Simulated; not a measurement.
# Li3Ge2Zr, LDA: a self-consistent calculation at fixed positions

Program: an electronic-structure code (development build), plane waves with its own PAW datasets. The cell is a crystal's, with a point defect. It was generated, and needn't be a real material.

## Input

Lengths are in Å, energies in eV and positions fractional. Keys for the starting density, mixing and convergence are left out.

```yaml
crystal:
  lattice:
    - [4.883532, 0.065375, -0.047925]
    - [-2.38515, 4.353641, -0.127835]
    - [-2.484416, 1.204409, 6.232941]
  atoms:
    - { symbol: Li, position: [0.766359, 0.187508, 0.352845] }
    - { symbol: Li, position: [0.971827, 0.070198, 0.810137] }
    - { symbol: Li, position: [0.109073, 0.957285, 0.205466] }
    - { symbol: Ge, position: [0.66684, 0.343738, 0.910837] }
    - { symbol: Ge, position: [0.413621, 0.623566, 0.116432] }
    - { symbol: Zr, position: [0.514092, 0.498121, 0.491211] }
kpoints:
  mp_grid: { grid: [4, 4, 3], shift: [0.0, 0.0, 0.5] }
magnetization:
  spin_polarized: false
scf:
  occupations: { method: fermi_dirac, width: 0.1304 }
  lower_state_search: "off"
hamiltonian:
  pseudopotentials: { kind: paw }
  xc: lda
basis:
  ecutwfc: 420
```

## Result

- Free energy: -13111.5460 eV per cell, -2185.2577 eV per atom (its zero depends on the PAW datasets)
- Energy extrapolated to zero smearing: -13111.4085 eV per cell
- Valence electrons: 49
- k-points at the start of the run: 26
- Spin: not polarised

Electrons near each atom are the smooth valence density's integral over a sphere (radii in Å: Li 1.40, Ge 1.40, Zr 1.40). The spheres may overlap, only waves up to 11 Å⁻¹ are summed, and the values aren't ionic charges.

| Atom | Electrons |
|---|---|
| Li 1 | 2.70 |
| Li 2 | 2.50 |
| Li 3 | 2.56 |
| Ge 4 | 12.77 |
| Ge 5 | 12.93 |
| Zr 6 | 10.10 |

Long-wave Fourier components of the smooth valence density, as its integral over the cell times exp(-iG·r), in electrons:

| h k l | d, Å | Re | Im |
|---|---|---|---|
| 0 0 1 | 6.247 | 10.3 | -4.41 |
| 0 1 0 | 4.330 | -17.8 | -4.01 |
| 1 0 0 | 4.155 | -19.3 | 5.83 |
| 1 -1 -1 | 4.100 | -18.4 | 2.80 |
| 1 0 -1 | 3.993 | 5.84 | -2.37 |
| 1 -1 0 | 3.873 | 6.39 | 0.54 |
| 0 1 1 | 3.863 | 7.03 | 0.67 |
| 0 1 -1 | 3.317 | -12.2 | -2.38 |
| 0 0 2 | 3.124 | 7.56 | 1.85 |
| 1 -1 -2 | 3.107 | -12.3 | 3.59 |
| 1 0 1 | 3.095 | -11.3 | 5.18 |
| 1 0 -2 | 2.902 | 3.94 | 0.03 |
| 1 -1 1 | 2.827 | 3.37 | -2.86 |
| 0 1 2 | 2.753 | 4.71 | -0.01 |

This state isn't known to be the ground state.
